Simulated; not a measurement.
# Cs3Se2O8H, PBE: a self-consistent calculation at fixed positions

Program: an electronic-structure code (development build), plane waves with its own PAW datasets. The cell is strained, with displaced atoms. It was generated, and needn't be a real material.

## Input

Lengths are in Å, energies in eV and positions fractional. Keys for the starting density, mixing and convergence are left out.

```yaml
crystal:
  lattice:
    - [5.525739, 3.297799, -0.011549]
    - [5.501351, -3.256175, -0.069268]
    - [3.311666, -0.058293, -7.908657]
  atoms:
    - { symbol: Cs, position: [0.003941, 0.999439, 0.996207] }
    - { symbol: Cs, position: [0.201633, 0.190983, 0.391418] }
    - { symbol: Cs, position: [0.796927, 0.80873, 0.609074] }
    - { symbol: Se, position: [0.425529, 0.426241, 0.765084] }
    - { symbol: Se, position: [0.57185, 0.577586, 0.235399] }
    - { symbol: O, position: [0.702805, 0.27701, 0.30585] }
    - { symbol: O, position: [0.72263, 0.294254, 0.69359] }
    - { symbol: O, position: [0.304844, 0.725308, 0.690047] }
    - { symbol: O, position: [0.272736, 0.696656, 0.311475] }
    - { symbol: O, position: [0.391113, 0.390268, 0.977826] }
    - { symbol: O, position: [0.616974, 0.608579, 0.019923] }
    - { symbol: O, position: [0.285428, 0.28503, 0.738376] }
    - { symbol: O, position: [0.720059, 0.71066, 0.260092] }
    - { symbol: H, position: [0.504655, 0.493341, 0.001479] }
kpoints:
  mp_grid: { grid: [3, 4, 3], shift: [0.0, 0.5, 0.0] }
magnetization:
  spin_polarized: false
scf:
  occupations: { method: fermi_dirac }
  lower_state_search: "off"
hamiltonian:
  pseudopotentials: { kind: paw }
  xc: pbe
basis:
  ecutwfc: 420
```

## Result

- Free energy: -32503.6648 eV per cell, -2321.6903 eV per atom (its zero depends on the PAW datasets)
- Energy extrapolated to zero smearing: -32503.6648 eV per cell
- Valence electrons: 108
- k-points at the start of the run: 18
- Spin: not polarised

Electrons near each atom are the smooth valence density's integral over a sphere (radii in Å: Cs 1.40, Se 1.40, O 0.95, H 0.66). The spheres may overlap, only waves up to 11 Å⁻¹ are summed, and the values aren't ionic charges.

| Atom | Electrons |
|---|---|
| Cs 1 | 6.69 |
| Cs 2 | 6.69 |
| Cs 3 | 6.69 |
| Se 4 | 17.92 |
| Se 5 | 17.83 |
| O 6 | 5.74 |
| O 7 | 5.73 |
| O 8 | 5.75 |
| O 9 | 5.71 |
| O 10 | 5.77 |
| O 11 | 5.73 |
| O 12 | 5.73 |
| O 13 | 5.74 |
| H 14 | 0.66 |

Long-wave Fourier components of the smooth valence density, as its integral over the cell times exp(-iG·r), in electrons:

| h k l | d, Å | Re | Im |
|---|---|---|---|
| 0 0 1 | 7.883 | 1.87 | 0.27 |
| 1 0 0 | 5.539 | -31.4 | 0.03 |
| 0 1 0 | 5.469 | -30.7 | 0.12 |
| 1 1 1 | 5.320 | -19.0 | 0.09 |
| 1 1 0 | 5.070 | 27.0 | -0.10 |
| 0 1 1 | 5.064 | 9.76 | 0.23 |
| 1 0 1 | 5.029 | 10.1 | -0.06 |
| 1 0 -1 | 4.158 | -21.8 | 0.79 |
| 0 1 -1 | 4.081 | -22.7 | -0.60 |
| 1 1 2 | 3.955 | -16.6 | 0.26 |
| 0 0 2 | 3.942 | -32.2 | 0.36 |
| 1 1 -1 | 3.659 | 31.1 | -0.37 |
| 0 1 2 | 3.610 | 32.6 | -0.04 |
| 1 0 2 | 3.565 | 32.7 | 0.14 |

This state isn't known to be the ground state.
